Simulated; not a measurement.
# Ho3Sc3Si3, PBE: a self-consistent calculation at fixed positions

Program: an electronic-structure code (development build), plane waves with its own PAW datasets. The cell is a known structure type with other elements put in, at an estimated volume. It was generated, and needn't be a real material.

## Input

Lengths are in Å, energies in eV and positions fractional. Keys for the starting density, mixing and convergence are left out.

```yaml
crystal:
  lattice:
    - [6.963269, 0.0, 0.0]
    - [-3.481634, 6.030368, 0.0]
    - [0.0, 0.0, 4.113774]
  atoms:
    - { symbol: Ho, position: [0.5828, 0.0, 0.0] }
    - { symbol: Ho, position: [0.4172, 0.4172, 0.0] }
    - { symbol: Ho, position: [0.0, 0.5828, 0.0] }
    - { symbol: Sc, position: [0.3333, 0.6667, 0.5] }
    - { symbol: Sc, position: [0.6667, 0.3333, 0.5] }
    - { symbol: Sc, position: [0.0, 0.0, 0.0] }
    - { symbol: Si, position: [0.2459, 0.0, 0.5] }
    - { symbol: Si, position: [0.7541, 0.7541, 0.5] }
    - { symbol: Si, position: [0.0, 0.2459, 0.5] }
kpoints:
  mp_grid: { grid: [3, 3, 5], shift: [0.0, 0.0, 0.5] }
magnetization:
  spin_polarized: false
scf:
  occupations: { method: fermi_dirac }
  lower_state_search: "off"
hamiltonian:
  pseudopotentials: { kind: paw }
  xc: pbe
basis:
  ecutwfc: 420
```

## Result

- Free energy: -42267.4073 eV per cell, -4696.3786 eV per atom (its zero depends on the PAW datasets)
- Energy extrapolated to zero smearing: -42266.5043 eV per cell
- Valence electrons: 108
- k-points at the start of the run: 12
- Spin: not polarised

Electrons near each atom are the smooth valence density's integral over a sphere (radii in Å: Ho 1.40, Sc 1.40, Si 1.40). The spheres may overlap, only waves up to 11 Å⁻¹ are summed, and the values aren't ionic charges.

| Atom | Electrons |
|---|---|
| Ho 1 | 19.16 |
| Ho 2 | 19.16 |
| Ho 3 | 19.16 |
| Sc 4 | 9.92 |
| Sc 5 | 9.92 |
| Sc 6 | 9.93 |
| Si 7 | 3.42 |
| Si 8 | 3.42 |
| Si 9 | 3.42 |

Long-wave Fourier components of the smooth valence density, as its integral over the cell times exp(-iG·r), in electrons:

| h k l | d, Å | Re | Im |
|---|---|---|---|
| 0 1 0 | 6.030 | -10.5 | 0.00 |
| 1 0 0 | 6.030 | -10.5 | 0.00 |
| 1 -1 0 | 6.030 | -10.5 | 0.00 |
| 0 0 1 | 4.114 | 34.4 | 0.00 |
| 1 1 0 | 3.482 | 1.59 | 24.5 |
| 1 -2 0 | 3.482 | 1.59 | 24.5 |
| 2 -1 0 | 3.482 | 1.59 | -24.5 |
| 0 1 1 | 3.398 | 1.63 | 0.00 |
| 0 1 -1 | 3.398 | 1.63 | 0.00 |
| 1 0 1 | 3.398 | 1.63 | 0.00 |
| 1 0 -1 | 3.398 | 1.63 | 0.00 |
| 1 -1 1 | 3.398 | 1.64 | 0.00 |
| 1 -1 -1 | 3.398 | 1.64 | 0.00 |
| 0 2 0 | 3.015 | 26.2 | 0.00 |

This state isn't known to be the ground state.
